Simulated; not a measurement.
# Gd2Cs2Nb2Se6, PBE: a self-consistent calculation at fixed positions

Program: an electronic-structure code (development build), plane waves with its own PAW datasets. The cell is a known structure type with other elements put in, then strained and with its atoms displaced. It was generated, and needn't be a real material.

## Input

Lengths are in Å, energies in eV and positions fractional. Keys for the starting density, mixing and convergence are left out.

```yaml
crystal:
  lattice:
    - [4.114175, -0.014738, 0.058145]
    - [2.084356, -7.814962, -0.038218]
    - [-0.151598, -0.094821, -11.699798]
  atoms:
    - { symbol: Gd, position: [0.034148, 0.971711, 0.003127] }
    - { symbol: Gd, position: [0.999758, 0.993304, 0.496014] }
    - { symbol: Cs, position: [0.730709, 0.523548, 0.757594] }
    - { symbol: Cs, position: [0.300908, 0.491638, 0.256372] }
    - { symbol: Nb, position: [0.457964, 0.078607, 0.75289] }
    - { symbol: Nb, position: [0.546849, 0.917614, 0.245702] }
    - { symbol: Se, position: [0.355477, 0.249688, 0.950516] }
    - { symbol: Se, position: [0.589318, 0.766363, 0.45694] }
    - { symbol: Se, position: [0.597202, 0.752806, 0.055048] }
    - { symbol: Se, position: [0.407111, 0.231989, 0.556024] }
    - { symbol: Se, position: [0.036176, 0.888254, 0.758664] }
    - { symbol: Se, position: [0.918732, 0.107465, 0.249722] }
kpoints:
  mp_grid: { grid: [5, 3, 2], shift: [0.5, 0.5, 0.5] }
magnetization:
  spin_polarized: false
scf:
  occupations: { method: fermi_dirac }
  lower_state_search: "off"
hamiltonian:
  pseudopotentials: { kind: paw }
  xc: pbe
basis:
  ecutwfc: 420
```

## Result

- Free energy: -71924.2738 eV per cell, -5993.6895 eV per atom (its zero depends on the PAW datasets)
- Energy extrapolated to zero smearing: -71923.3634 eV per cell
- Valence electrons: 176
- k-points at the start of the run: 15
- Spin: not polarised

Electrons near each atom are the smooth valence density's integral over a sphere (radii in Å: Gd 1.40, Cs 1.40, Nb 1.40, Se 1.40). The spheres may overlap, only waves up to 11 Å⁻¹ are summed, and the values aren't ionic charges.

| Atom | Electrons |
|---|---|
| Gd 1 | 15.92 |
| Gd 2 | 15.92 |
| Cs 3 | 6.69 |
| Cs 4 | 6.70 |
| Nb 5 | 11.26 |
| Nb 6 | 11.30 |
| Se 7 | 14.97 |
| Se 8 | 15.11 |
| Se 9 | 15.17 |
| Se 10 | 15.09 |
| Se 11 | 15.21 |
| Se 12 | 15.21 |

Long-wave Fourier components of the smooth valence density, as its integral over the cell times exp(-iG·r), in electrons:

| h k l | d, Å | Re | Im |
|---|---|---|---|
| 0 0 1 | 11.695 | 1.36 | -0.10 |
| 0 1 0 | 7.807 | 64.6 | 4.82 |
| 0 1 1 | 6.544 | 7.33 | 1.42 |
| 0 1 -1 | 6.443 | -11.2 | 2.83 |
| 0 0 2 | 5.848 | 13.7 | -0.07 |
| 0 1 2 | 4.719 | 3.80 | 2.54 |
| 0 1 -2 | 4.643 | 3.02 | 3.06 |
| 1 1 0 | 3.985 | -0.01 | 0.93 |
| 1 0 0 | 3.970 | -9.66 | -1.90 |
| 0 2 0 | 3.903 | -2.52 | 5.20 |
| 0 0 3 | 3.898 | -4.37 | -0.46 |
| 1 1 -1 | 3.797 | 13.4 | 1.44 |
| 1 0 -1 | 3.795 | -11.4 | -6.82 |
| 1 1 1 | 3.747 | -15.6 | -7.05 |

This state isn't known to be the ground state.
